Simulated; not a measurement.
# Bi2Cl4In2S2, PBE0: a self-consistent calculation at fixed positions

Program: an electronic-structure code (development build), plane waves with its own PAW datasets. The cell is a known structure type with other elements put in, at an estimated volume. It was generated, and needn't be a real material.

## Input

Lengths are in Å, energies in eV and positions fractional. Keys for the starting density, mixing and convergence are left out.

```yaml
crystal:
  lattice:
    - [4.086508, 0.0, 0.0]
    - [2.043254, -6.582275, 0.0]
    - [0.0, 0.0, -8.851527]
  atoms:
    - { symbol: Bi, position: [0.2997, 0.4006, 0.75] }
    - { symbol: Bi, position: [0.7003, 0.5994, 0.25] }
    - { symbol: Cl, position: [0.35239, 0.29522, 0.43825] }
    - { symbol: Cl, position: [0.64761, 0.70478, 0.93825] }
    - { symbol: Cl, position: [0.64761, 0.70478, 0.56175] }
    - { symbol: Cl, position: [0.35239, 0.29522, 0.06175] }
    - { symbol: In, position: [0.0, 0.0, 0.5] }
    - { symbol: In, position: [0.0, 0.0, 0.0] }
    - { symbol: S, position: [0.93727, 0.12546, 0.75] }
    - { symbol: S, position: [0.06273, 0.87454, 0.25] }
kpoints:
  mp_grid: { grid: [3, 2, 1], shift: [0, 0, 0] }
magnetization:
  spin_polarized: false
scf:
  occupations: { method: methfessel_paxton, width: 0.0526 }
hamiltonian:
  pseudopotentials: { kind: paw }
  xc: pbe0
basis:
  ecutwfc: 420
```

## Result

The hybrid ran on the mesh above. Its free energy and density were then corrected to a 5×3×2 mesh, by adding the change that a PBE run showed between the two meshes.

- Free energy: -42125.7386 eV per cell, -4212.5739 eV per atom (its zero depends on the PAW datasets)
- Valence electrons: 96
- k-points at the start of the run: 4
- Spin: not polarised

Electrons near each atom are the smooth valence density's integral over a sphere (radii in Å: Bi 1.40, Cl 1.28, In 1.40, S 1.32). The spheres may overlap, only waves up to 11 Å⁻¹ are summed, and the values aren't ionic charges.

| Atom | Electrons |
|---|---|
| Bi 1 | 12.58 |
| Bi 2 | 12.58 |
| Cl 3 | 6.21 |
| Cl 4 | 6.21 |
| Cl 5 | 6.21 |
| Cl 6 | 6.21 |
| In 7 | 11.57 |
| In 8 | 11.57 |
| S 9 | 5.50 |
| S 10 | 5.50 |

Long-wave Fourier components of the smooth valence density, as its integral over the cell times exp(-iG·r), in electrons:

| h k l | d, Å | Re | Im |
|---|---|---|---|
| 0 1 0 | 6.582 | 2.29 | 0.00 |
| 0 1 1 | 5.282 | 12.0 | 0.00 |
| 0 1 -1 | 5.282 | -12.0 | 0.00 |
| 0 0 2 | 4.426 | 4.48 | 0.00 |
| 1 0 0 | 3.903 | 7.78 | 0.00 |
| 1 1 0 | 3.903 | 7.77 | 0.00 |
| 0 1 2 | 3.673 | 24.2 | 0.00 |
| 0 1 -2 | 3.673 | 24.2 | 0.00 |
| 1 0 1 | 3.571 | 9.63 | 0.00 |
| 1 0 -1 | 3.571 | -9.63 | 0.00 |
| 1 1 1 | 3.571 | -9.62 | 0.00 |
| 1 1 -1 | 3.571 | 9.62 | 0.00 |
| 0 2 0 | 3.291 | 8.24 | 0.00 |
| 0 2 1 | 3.085 | -6.73 | 0.00 |

This state isn't known to be the ground state.
